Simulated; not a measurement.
# KCd4P3, PBE: a self-consistent calculation at fixed positions

Program: an electronic-structure code (development build), plane waves with its own PAW datasets. The cell is strained, with displaced atoms. It was generated, and needn't be a real material.

## Input

Lengths are in Å, energies in eV and positions fractional. Keys for the starting density, mixing and convergence are left out.

```yaml
crystal:
  lattice:
    - [4.349082, -0.003457, -0.001142]
    - [-2.177535, 3.743282, 0.019035]
    - [-2.178632, 1.306671, 11.74356]
  atoms:
    - { symbol: K, position: [0.448265, 0.473774, 0.504402] }
    - { symbol: Cd, position: [0.07994, 0.885057, 0.313512] }
    - { symbol: Cd, position: [0.881875, 0.105552, 0.714461] }
    - { symbol: Cd, position: [0.201191, 0.604436, 0.917423] }
    - { symbol: Cd, position: [0.756601, 0.367699, 0.095709] }
    - { symbol: P, position: [0.145036, 0.636212, 0.683618] }
    - { symbol: P, position: [0.764248, 0.251694, 0.334064] }
    - { symbol: P, position: [0.961962, 0.914519, 0.007885] }
kpoints:
  mp_grid: { grid: [5, 5, 2], shift: [0.5, 0.5, 0.5] }
magnetization:
  spin_polarized: false
scf:
  occupations: { method: fermi_dirac }
  lower_state_search: "off"
hamiltonian:
  pseudopotentials: { kind: paw }
  xc: pbe
basis:
  ecutwfc: 420
```

## Result

- Free energy: -36820.8297 eV per cell, -4602.6037 eV per atom (its zero depends on the PAW datasets)
- Energy extrapolated to zero smearing: -36820.8278 eV per cell
- Valence electrons: 104
- k-points at the start of the run: 25
- Spin: not polarised

Electrons near each atom are the smooth valence density's integral over a sphere (radii in Å: K 1.40, Cd 1.40, P 1.39). The spheres may overlap, only waves up to 11 Å⁻¹ are summed, and the values aren't ionic charges.

| Atom | Electrons |
|---|---|
| K 1 | 7.91 |
| Cd 2 | 18.88 |
| Cd 3 | 19.12 |
| Cd 4 | 18.73 |
| Cd 5 | 18.88 |
| P 6 | 5.14 |
| P 7 | 4.58 |
| P 8 | 4.70 |

Long-wave Fourier components of the smooth valence density, as its integral over the cell times exp(-iG·r), in electrons:

| h k l | d, Å | Re | Im |
|---|---|---|---|
| 0 0 1 | 11.736 | 12.8 | -0.06 |
| 0 0 2 | 5.868 | -6.31 | 3.48 |
| 0 0 3 | 3.912 | 23.0 | -6.92 |
| 1 -1 -1 | 3.744 | 13.8 | 1.81 |
| 1 0 0 | 3.738 | 28.6 | 2.90 |
| 0 1 0 | 3.717 | -4.37 | -1.46 |
| 1 -1 0 | 3.676 | -13.2 | 0.10 |
| 1 0 -1 | 3.671 | 0.95 | 0.98 |
| 0 1 1 | 3.667 | -13.6 | -1.04 |
| 1 -1 -2 | 3.467 | -5.14 | -4.30 |
| 1 0 1 | 3.462 | 6.88 | 3.85 |
| 0 1 -1 | 3.431 | -20.2 | 0.51 |
| 0 1 2 | 3.318 | -54.0 | 5.46 |
| 1 -1 1 | 3.311 | -58.2 | -1.96 |

This state isn't known to be the ground state.
